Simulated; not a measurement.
# ThSb, PBEsol: a self-consistent calculation at fixed positions

Program: an electronic-structure code (development build), plane waves with its own PAW datasets. The cell matches entry 9008745 of the Crystallography Open Database, at 1.003 times its volume per atom.

## Input

Lengths are in Å, energies in eV and positions fractional. Keys for the starting density, mixing and convergence are left out.

```yaml
crystal:
  lattice:
    - [0.0, 3.162324, 3.162324]
    - [3.162324, 0.0, 3.162324]
    - [3.162324, 3.162324, 0.0]
  atoms:
    - { symbol: Th, position: [0.0, 0.0, 0.0] }
    - { symbol: Sb, position: [0.5, 0.5, 0.5] }
kpoints:
  mp_grid: { grid: [5, 5, 5], shift: [0.0, 0.0, 0.0] }
magnetization:
  spin_polarized: false
scf:
  occupations: { method: fermi_dirac }
  lower_state_search: "off"
hamiltonian:
  pseudopotentials: { kind: paw }
  xc: pbesol
basis:
  ecutwfc: 420
```

## Result

- Free energy: -19466.0602 eV per cell, -9733.0301 eV per atom (its zero depends on the PAW datasets)
- Energy extrapolated to zero smearing: -19466.0383 eV per cell
- Valence electrons: 27
- k-points at the start of the run: 10
- Spin: not polarised

Electrons near each atom are the smooth valence density's integral over a sphere (radii in Å: Th 1.40, Sb 1.40). The spheres may overlap, only waves up to 11 Å⁻¹ are summed, and the values aren't ionic charges.

| Atom | Electrons |
|---|---|
| Th 1 | 8.52 |
| Sb 2 | 13.36 |

Long-wave Fourier components of the smooth valence density, as its integral over the cell times exp(-iG·r), in electrons:

| h k l | d, Å | Re | Im |
|---|---|---|---|
| 0 0 1 | 3.651 | -5.03 | 0.00 |
| 0 1 0 | 3.651 | -5.03 | 0.00 |
| 1 0 0 | 3.651 | -5.03 | 0.00 |
| 1 1 1 | 3.651 | -5.03 | 0.00 |
| 0 1 1 | 3.162 | 13.4 | 0.00 |
| 1 0 1 | 3.162 | 13.4 | 0.00 |
| 1 1 0 | 3.162 | 13.4 | 0.00 |
| 0 1 -1 | 2.236 | 8.36 | 0.00 |
| 1 0 -1 | 2.236 | 8.36 | 0.00 |
| 1 1 2 | 2.236 | 8.36 | 0.00 |
| 1 2 1 | 2.236 | 8.36 | 0.00 |
| 1 -1 0 | 2.236 | 8.36 | 0.00 |
| 2 1 1 | 2.236 | 8.36 | 0.00 |
| 0 1 2 | 1.907 | -4.62 | 0.00 |

This state isn't known to be the ground state.
